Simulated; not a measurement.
# Sn3Ho, r2SCAN: a self-consistent calculation at fixed positions

Program: an electronic-structure code (development build), plane waves with its own PAW datasets. The cell is a known structure type with other elements put in, at an estimated volume. It was generated, and needn't be a real material.

## Input

Lengths are in Å, energies in eV and positions fractional. Keys for the starting density, mixing and convergence are left out.

```yaml
crystal:
  lattice:
    - [4.687801, 0.0, 0.0]
    - [0.0, 4.687801, 0.0]
    - [0.0, 0.0, 4.687801]
  atoms:
    - { symbol: Sn, position: [0.0, 0.5, 0.5] }
    - { symbol: Sn, position: [0.5, 0.0, 0.5] }
    - { symbol: Sn, position: [0.5, 0.5, 0.0] }
    - { symbol: Ho, position: [0.0, 0.0, 0.0] }
kpoints:
  mp_grid: { grid: [4, 4, 4], shift: [0.0, 0.0, 0.0] }
magnetization:
  spin_polarized: false
scf:
  occupations: { method: fermi_dirac }
  lower_state_search: standard
hamiltonian:
  pseudopotentials: { kind: paw }
  xc: r2scan
basis:
  ecutwfc: 500
```

## Result

- Free energy: -29445.7355 eV per cell, -7361.4339 eV per atom (its zero depends on the PAW datasets)
- Energy extrapolated to zero smearing: -29445.5513 eV per cell
- Valence electrons: 63
- k-points at the start of the run: 36 (the crystal's symmetry wasn't imposed)
- Spin: not polarised

Electrons near each atom are the smooth valence density's integral over a sphere (radii in Å: Sn 1.40, Ho 1.40). The spheres may overlap, only waves up to 11 Å⁻¹ are summed, and the values aren't ionic charges.

| Atom | Electrons |
|---|---|
| Sn 1 | 12.21 |
| Sn 2 | 12.21 |
| Sn 3 | 12.21 |
| Ho 4 | 18.92 |

Long-wave Fourier components of the smooth valence density, as its integral over the cell times exp(-iG·r), in electrons:

| h k l | d, Å | Re | Im |
|---|---|---|---|
| 0 0 1 | 4.688 | 6.15 | 0.00 |
| 0 1 0 | 4.688 | 6.15 | 0.00 |
| 1 0 0 | 4.688 | 6.15 | 0.00 |
| 0 1 1 | 3.315 | 5.53 | 0.00 |
| 0 1 -1 | 3.315 | 5.53 | 0.00 |
| 1 0 1 | 3.315 | 5.53 | 0.00 |
| 1 0 -1 | 3.315 | 5.53 | 0.00 |
| 1 1 0 | 3.315 | 5.53 | 0.00 |
| 1 -1 0 | 3.315 | 5.53 | 0.00 |
| 1 1 1 | 2.707 | 34.7 | 0.00 |
| 1 1 -1 | 2.707 | 34.7 | 0.00 |
| 1 -1 1 | 2.707 | 34.7 | 0.00 |
| 1 -1 -1 | 2.707 | 34.7 | 0.00 |
| 0 0 2 | 2.344 | 30.1 | 0.00 |

This state isn't known to be the ground state.
